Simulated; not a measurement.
# Os4, PBEsol: a self-consistent calculation at fixed positions

Program: an electronic-structure code (development build), plane waves with its own PAW datasets. The cell is a slab in vacuum. It was generated, and needn't be a real material.

## Input

Lengths are in Å, energies in eV and positions fractional. Keys for the starting density, mixing and convergence are left out.

```yaml
crystal:
  lattice:
    - [2.811422, 0.0, 0.0]
    - [0.188356, -4.361679, 0.0]
    - [0.0, 0.0, 20.242067]
  atoms:
    - { symbol: Os, position: [0.476332, 0.261677, 0.41991759] }
    - { symbol: Os, position: [0.030553, 0.278851, 0.54215545] }
    - { symbol: Os, position: [0.007712, 0.763401, 0.45885459] }
    - { symbol: Os, position: [0.518019, 0.762522, 0.58008241] }
kpoints:
  mp_grid: { grid: [6, 4, 1], shift: [0.0, 0.0, 0.0] }
magnetization:
  spin_polarized: false
scf:
  occupations: { method: fermi_dirac, width: 0.0276 }
  lower_state_search: "off"
hamiltonian:
  pseudopotentials: { kind: paw }
  xc: pbesol
efield:
  axis: 3
  dipole_correction: true
basis:
  ecutwfc: 420
```

## Result

- Free energy: -44997.6901 eV per cell, -11249.4225 eV per atom (its zero depends on the PAW datasets)
- Energy extrapolated to zero smearing: -44997.6827 eV per cell
- Valence electrons: 64
- k-points at the start of the run: 14
- Spin: not polarised

Electrons near each atom are the smooth valence density's integral over a sphere (radii in Å: Os 1.40). The spheres may overlap, only waves up to 11 Å⁻¹ are summed, and the values aren't ionic charges.

| Atom | Electrons |
|---|---|
| Os 1 | 14.67 |
| Os 2 | 14.81 |
| Os 3 | 14.80 |
| Os 4 | 14.69 |

Long-wave Fourier components of the smooth valence density, as its integral over the cell times exp(-iG·r), in electrons:

| h k l | d, Å | Re | Im |
|---|---|---|---|
| 0 0 1 | 20.242 | -58.1 | 0.10 |
| 0 0 2 | 10.121 | 42.4 | -0.17 |
| 0 0 3 | 6.747 | -21.7 | 0.19 |
| 0 0 4 | 5.061 | 1.95 | -0.16 |
| 0 1 0 | 4.362 | -1.11 | 0.15 |
| 0 1 1 | 4.264 | -4.15 | -0.13 |
| 0 1 -1 | 4.264 | 6.26 | -0.20 |
| 0 0 5 | 4.048 | 12.6 | 0.10 |
| 0 1 2 | 4.006 | 6.89 | 0.27 |
| 0 1 -2 | 4.006 | -8.72 | 0.12 |
| 0 1 3 | 3.663 | -5.64 | -0.64 |
| 0 1 -3 | 3.663 | 7.05 | 0.16 |
| 0 0 6 | 3.374 | -20.0 | 0.00 |
| 0 1 4 | 3.304 | 0.60 | 1.19 |

This state isn't known to be the ground state.
